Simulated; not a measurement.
# ZrK2B2O5, r2SCAN: a self-consistent calculation at fixed positions

Program: an electronic-structure code (development build), plane waves with its own PAW datasets. The cell is a crystal's, with a point defect. It was generated, and needn't be a real material.

## Input

Lengths are in Å, energies in eV and positions fractional. Keys for the starting density, mixing and convergence are left out.

```yaml
crystal:
  lattice:
    - [2.640188, 4.687846, 0.007433]
    - [-2.743807, 4.74767, -0.103154]
    - [0.156772, -3.206256, 5.886722]
  atoms:
    - { symbol: Zr, position: [0.998104, 0.011447, 0.999823] }
    - { symbol: K, position: [0.204564, 0.215597, 0.629709] }
    - { symbol: K, position: [0.79057, 0.794197, 0.37061] }
    - { symbol: B, position: [0.40541, 0.401441, 0.211861] }
    - { symbol: B, position: [0.601201, 0.58854, 0.788688] }
    - { symbol: O, position: [0.250129, 0.255247, 0.206615] }
    - { symbol: O, position: [0.703062, 0.256791, 0.209819] }
    - { symbol: O, position: [0.303396, 0.743657, 0.79061] }
    - { symbol: O, position: [0.74481, 0.743533, 0.791068] }
    - { symbol: O, position: [0.749666, 0.295839, 0.790062] }
kpoints:
  mp_grid: { grid: [4, 4, 3], shift: [0.0, 0.0, 0.5] }
magnetization:
  spin_polarized: false
scf:
  occupations: { method: fermi_dirac }
  lower_state_search: "off"
hamiltonian:
  pseudopotentials: { kind: paw }
  xc: r2scan
basis:
  ecutwfc: 500
```

## Result

- Free energy: -10447.1475 eV per cell, -1044.7147 eV per atom (its zero depends on the PAW datasets)
- Energy extrapolated to zero smearing: -10447.1474 eV per cell
- Valence electrons: 66
- k-points at the start of the run: 26
- Spin: not polarised

Electrons near each atom are the smooth valence density's integral over a sphere (radii in Å: Zr 1.40, K 1.40, B 1.15, O 0.95). The spheres may overlap, only waves up to 11 Å⁻¹ are summed, and the values aren't ionic charges.

| Atom | Electrons |
|---|---|
| Zr 1 | 10.10 |
| K 2 | 7.85 |
| K 3 | 7.85 |
| B 4 | 4.10 |
| B 5 | 5.12 |
| O 6 | 5.88 |
| O 7 | 5.89 |
| O 8 | 5.91 |
| O 9 | 5.88 |
| O 10 | 5.90 |

Long-wave Fourier components of the smooth valence density, as its integral over the cell times exp(-iG·r), in electrons:

| h k l | d, Å | Re | Im |
|---|---|---|---|
| 0 0 1 | 5.850 | 7.61 | 5.43 |
| 1 1 -1 | 4.577 | 4.49 | -5.78 |
| 1 0 0 | 4.506 | 5.13 | 5.43 |
| 0 1 0 | 4.503 | 5.76 | -5.75 |
| 0 1 -1 | 4.237 | 12.6 | -0.19 |
| 1 1 0 | 4.120 | 2.73 | -2.08 |
| 1 0 -1 | 4.053 | 2.59 | 1.37 |
| 1 1 -2 | 3.245 | 4.04 | -1.32 |
| 1 0 1 | 3.226 | 3.89 | 0.99 |
| 0 1 1 | 3.141 | -4.21 | -2.99 |
| 0 0 2 | 2.925 | -16.5 | 2.06 |
| 0 1 -2 | 2.880 | 25.4 | 3.49 |
| 1 1 1 | 2.789 | 21.2 | 3.00 |
| 1 0 -2 | 2.763 | 21.1 | -3.43 |

This state isn't known to be the ground state.
